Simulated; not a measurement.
# YbNi2Ge2, PBE: a self-consistent calculation at fixed positions

Program: an electronic-structure code (development build), plane waves with its own PAW datasets. The cell matches entry 1539038 of the Crystallography Open Database, at 1.004 times its volume per atom.

## Input

Lengths are in Å, energies in eV and positions fractional. Keys for the starting density, mixing and convergence are left out.

```yaml
crystal:
  lattice:
    - [0.0, 4.005785, 0.0]
    - [4.005785, 0.0, 0.0]
    - [2.002892, 2.002892, -4.87232]
  atoms:
    - { symbol: Yb, position: [0.0, 0.0, 0.0] }
    - { symbol: Ni, position: [0.75, 0.25, 0.5] }
    - { symbol: Ni, position: [0.25, 0.75, 0.5] }
    - { symbol: Ge, position: [0.375, 0.375, 0.25] }
    - { symbol: Ge, position: [0.625, 0.625, 0.75] }
kpoints:
  mp_grid: { grid: [5, 5, 4], shift: [0.5, 0.5, 0.5] }
magnetization:
  spin_polarized: false
scf:
  occupations: { method: fermi_dirac }
  lower_state_search: "off"
hamiltonian:
  pseudopotentials: { kind: paw }
  xc: pbe
basis:
  ecutwfc: 420
```

## Result

- Free energy: -34067.3900 eV per cell, -6813.4780 eV per atom (its zero depends on the PAW datasets)
- Energy extrapolated to zero smearing: -34067.2887 eV per cell
- Valence electrons: 88
- k-points at the start of the run: 30
- Spin: not polarised

Electrons near each atom are the smooth valence density's integral over a sphere (radii in Å: Yb 1.40, Ni 1.38, Ge 1.40). The spheres may overlap, only waves up to 11 Å⁻¹ are summed, and the values aren't ionic charges.

| Atom | Electrons |
|---|---|
| Yb 1 | 22.09 |
| Ni 2 | 17.83 |
| Ni 3 | 17.83 |
| Ge 4 | 13.31 |
| Ge 5 | 13.31 |

Long-wave Fourier components of the smooth valence density, as its integral over the cell times exp(-iG·r), in electrons:

| h k l | d, Å | Re | Im |
|---|---|---|---|
| 0 0 1 | 4.872 | -11.8 | 0.00 |
| 0 1 0 | 3.705 | 3.08 | 0.00 |
| 1 0 0 | 3.705 | 3.08 | 0.00 |
| 0 1 1 | 3.705 | 3.08 | 0.00 |
| 1 0 1 | 3.705 | 3.08 | 0.00 |
| 1 1 1 | 2.833 | 8.04 | 0.00 |
| 1 -1 0 | 2.833 | 8.04 | 0.00 |
| 0 1 2 | 2.523 | 26.9 | 0.00 |
| 0 1 -1 | 2.523 | 26.9 | 0.00 |
| 1 0 2 | 2.523 | 26.9 | 0.00 |
| 1 0 -1 | 2.523 | 26.9 | 0.00 |
| 1 1 0 | 2.449 | 38.6 | 0.00 |
| 1 1 2 | 2.449 | 38.6 | 0.00 |
| 1 -1 1 | 2.449 | 38.6 | 0.00 |

This state isn't known to be the ground state.
